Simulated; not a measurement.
# PtMn2Sb2, a composed functional: a self-consistent calculation at fixed positions

Program: an electronic-structure code (development build), plane waves with its own PAW datasets. The cell is a crystal's, with a point defect. It was generated, and needn't be a real material.

## Input

Lengths are in Å, energies in eV and positions fractional. Keys for the starting density, mixing and convergence are left out.

```yaml
crystal:
  lattice:
    - [-3.015009, 0.004141, 3.006106]
    - [3.023234, -0.005103, 3.014331]
    - [-0.009244, 6.031127, -0.000962]
  atoms:
    - { symbol: Pt, position: [0.027265, 0.452285, 0.175429] }
    - { symbol: Mn, position: [0.994915, 0.036115, 0.986489] }
    - { symbol: Mn, position: [0.560073, 0.444436, 0.501275] }
    - { symbol: Sb, position: [0.003388, 0.972295, 0.507421] }
    - { symbol: Sb, position: [0.56305, 0.476566, 0.040835] }
kpoints:
  mp_grid: { grid: [4, 4, 3], shift: [0.0, 0.5, 0.0] }
magnetization:
  spin_polarized: false
scf:
  occupations: { method: fermi_dirac }
  lower_state_search: "off"
hamiltonian:
  pseudopotentials: { kind: paw }
  xc: { exchange: { rpw86: 0.57, b88: 0.43 }, correlation: lyp }
basis:
  ecutwfc: 420
```

## Result

- Free energy: -33432.0121 eV per cell, -6686.4024 eV per atom (its zero depends on the PAW datasets)
- Energy extrapolated to zero smearing: -33431.7943 eV per cell
- Valence electrons: 78
- k-points at the start of the run: 24
- Spin: not polarised

Electrons near each atom are the smooth valence density's integral over a sphere (radii in Å: Pt 1.40, Mn 1.40, Sb 1.40). The spheres may overlap, only waves up to 11 Å⁻¹ are summed, and the values aren't ionic charges.

| Atom | Electrons |
|---|---|
| Pt 1 | 17.82 |
| Mn 2 | 14.82 |
| Mn 3 | 14.15 |
| Sb 4 | 13.09 |
| Sb 5 | 13.82 |

Long-wave Fourier components of the smooth valence density, as its integral over the cell times exp(-iG·r), in electrons:

| h k l | d, Å | Re | Im |
|---|---|---|---|
| 0 0 1 | 6.031 | 6.63 | -15.4 |
| 0 1 0 | 4.269 | -12.8 | -10.8 |
| 1 0 0 | 4.258 | 15.3 | 6.74 |
| 0 1 -1 | 3.489 | 0.44 | -17.8 |
| 1 0 1 | 3.481 | 7.55 | -7.93 |
| 0 1 1 | 3.481 | -6.40 | 10.8 |
| 1 0 -1 | 3.475 | 9.40 | 6.25 |
| 1 -1 0 | 3.019 | 24.5 | -5.62 |
| 0 0 2 | 3.016 | 31.0 | -12.4 |
| 1 1 0 | 3.010 | 27.3 | -4.63 |
| 1 -1 1 | 2.703 | -0.30 | 15.7 |
| 1 -1 -1 | 2.696 | -5.79 | 1.41 |
| 1 1 -1 | 2.694 | -3.44 | -13.1 |
| 1 1 1 | 2.693 | -6.48 | 2.50 |

This state isn't known to be the ground state.
